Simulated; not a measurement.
# Sb2P6, revPBE: a self-consistent calculation at fixed positions

Program: an electronic-structure code (development build), plane waves with its own PAW datasets. The cell is a known structure type with other elements put in, at an estimated volume. It was generated, and needn't be a real material.

## Input

Lengths are in Å, energies in eV and positions fractional. Keys for the starting density, mixing and convergence are left out.

```yaml
crystal:
  lattice:
    - [2.77069, 4.175625, 0.0]
    - [2.77069, -4.175625, 0.0]
    - [0.0, 0.0, -8.127356]
  atoms:
    - { symbol: Sb, position: [0.2138, 0.7862, 0.75] }
    - { symbol: Sb, position: [0.7862, 0.2138, 0.25] }
    - { symbol: P, position: [0.6004, 0.7056, 0.75] }
    - { symbol: P, position: [0.7056, 0.6004, 0.25] }
    - { symbol: P, position: [0.0338, 0.4458, 0.9315] }
    - { symbol: P, position: [0.0338, 0.4458, 0.5685] }
    - { symbol: P, position: [0.4458, 0.0338, 0.0685] }
    - { symbol: P, position: [0.4458, 0.0338, 0.4315] }
kpoints:
  mp_grid: { grid: [4, 4, 3], shift: [0.0, 0.0, 0.0] }
magnetization:
  spin_polarized: false
scf:
  occupations: { method: fermi_dirac }
  lower_state_search: "off"
hamiltonian:
  pseudopotentials: { kind: paw }
  xc: revpbe
basis:
  ecutwfc: 420
```

## Result

- Free energy: -17514.0933 eV per cell, -2189.2617 eV per atom (its zero depends on the PAW datasets)
- Energy extrapolated to zero smearing: -17514.0081 eV per cell
- Valence electrons: 60
- k-points at the start of the run: 14
- Spin: not polarised

Electrons near each atom are the smooth valence density's integral over a sphere (radii in Å: Sb 1.40, P 1.39). The spheres may overlap, only waves up to 11 Å⁻¹ are summed, and the values aren't ionic charges.

| Atom | Electrons |
|---|---|
| Sb 1 | 13.93 |
| Sb 2 | 13.93 |
| P 3 | 4.49 |
| P 4 | 4.49 |
| P 5 | 4.44 |
| P 6 | 4.44 |
| P 7 | 4.44 |
| P 8 | 4.44 |

Long-wave Fourier components of the smooth valence density, as its integral over the cell times exp(-iG·r), in electrons:

| h k l | d, Å | Re | Im |
|---|---|---|---|
| 0 1 0 | 4.617 | 1.93 | 1.46 |
| 1 0 0 | 4.617 | 1.93 | 1.46 |
| 1 -1 0 | 4.176 | -25.0 | 0.00 |
| 0 0 2 | 4.064 | -20.0 | 0.00 |
| 0 1 1 | 4.015 | -21.8 | -3.00 |
| 0 1 -1 | 4.015 | 21.8 | 3.00 |
| 1 0 1 | 4.015 | 21.8 | 3.00 |
| 1 0 -1 | 4.015 | -21.8 | -3.00 |
| 1 -1 1 | 3.714 | 3.72 | 0.00 |
| 1 -1 -1 | 3.714 | -3.72 | 0.00 |
| 0 1 2 | 3.050 | -2.02 | -4.03 |
| 0 1 -2 | 3.050 | -2.02 | -4.03 |
| 1 0 2 | 3.050 | -2.02 | -4.03 |
| 1 0 -2 | 3.050 | -2.02 | -4.03 |

This state isn't known to be the ground state.
